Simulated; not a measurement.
# KMnS3, a composed functional: a self-consistent calculation at fixed positions

Program: an electronic-structure code (development build), plane waves with its own PAW datasets. The cell is a known structure type with other elements put in, then strained and with its atoms displaced. It was generated, and needn't be a real material.

## Input

Lengths are in Å, energies in eV and positions fractional. Keys for the starting density, mixing and convergence are left out.

```yaml
crystal:
  lattice:
    - [4.736032, -0.021265, 0.069657]
    - [-0.020962, 4.695575, 0.100121]
    - [0.060855, 0.100875, 4.657086]
  atoms:
    - { symbol: K, position: [0.847949, 0.962189, 0.879313], spin: 0.0 }
    - { symbol: Mn, position: [0.407243, 0.464328, 0.374335], spin: 4.5 }
    - { symbol: S, position: [0.291906, 0.014899, 0.334692], spin: 0.0 }
    - { symbol: S, position: [0.386752, 0.495262, 0.875962], spin: 0.0 }
    - { symbol: S, position: [0.840661, 0.483358, 0.418977], spin: 0.0 }
kpoints:
  mp_grid: { grid: [2, 2, 2], shift: [0, 0, 0] }
magnetization:
  spin_polarized: true
scf:
  occupations: { method: fermi_dirac }
hamiltonian:
  pseudopotentials: { kind: paw }
  xc: { preset: r2scan0, exx: 0.191 }
basis:
  ecutwfc: 500
```

## Result

The hybrid ran on the mesh above. Its free energy and density were then corrected to a 4×4×4 mesh, by adding the change that an r2SCAN run showed between the two meshes.

- Free energy: -8164.3994 eV per cell, -1632.8799 eV per atom (its zero depends on the PAW datasets)
- Valence electrons: 42
- k-points at the start of the run: 8
- Spin: collinear
- Total spin moment of the cell: about 2.6 μB

Electrons near each atom are the smooth valence density's integral over a sphere (radii in Å: K 1.40, Mn 1.40, S 1.32). The spheres may overlap, only waves up to 11 Å⁻¹ are summed, and the values aren't ionic charges. The spin moments are the program's own, from other spheres that don't overlap.

| Atom | Electrons | Spin moment, μB |
|---|---|---|
| K 1 | 7.87 | 0.00 |
| Mn 2 | 14.76 | 3.48 |
| S 3 | 5.27 | -0.30 |
| S 4 | 5.27 | -0.14 |
| S 5 | 5.37 | -0.20 |

Long-wave Fourier components of the smooth valence density, as its integral over the cell times exp(-iG·r), in electrons:

| h k l | d, Å | Re | Im |
|---|---|---|---|
| 1 0 0 | 4.734 | -8.62 | -4.65 |
| 0 1 0 | 4.692 | -9.85 | -2.19 |
| 0 0 1 | 4.652 | -6.70 | -6.93 |
| 0 1 1 | 3.377 | 7.33 | 11.0 |
| 1 0 1 | 3.366 | -1.15 | 12.2 |
| 1 -1 0 | 3.349 | 14.4 | 3.83 |
| 1 1 0 | 3.317 | 9.33 | 9.33 |
| 1 0 -1 | 3.273 | 13.1 | -1.66 |
| 0 1 -1 | 3.235 | 13.0 | -4.85 |
| 1 1 1 | 2.767 | -2.91 | 0.74 |
| 1 -1 -1 | 2.732 | 1.97 | 5.36 |
| 1 -1 1 | 2.704 | -4.69 | 1.28 |
| 1 1 -1 | 2.639 | 0.16 | 3.11 |
| 2 0 0 | 2.367 | 0.42 | 15.2 |

This state isn't known to be the ground state.
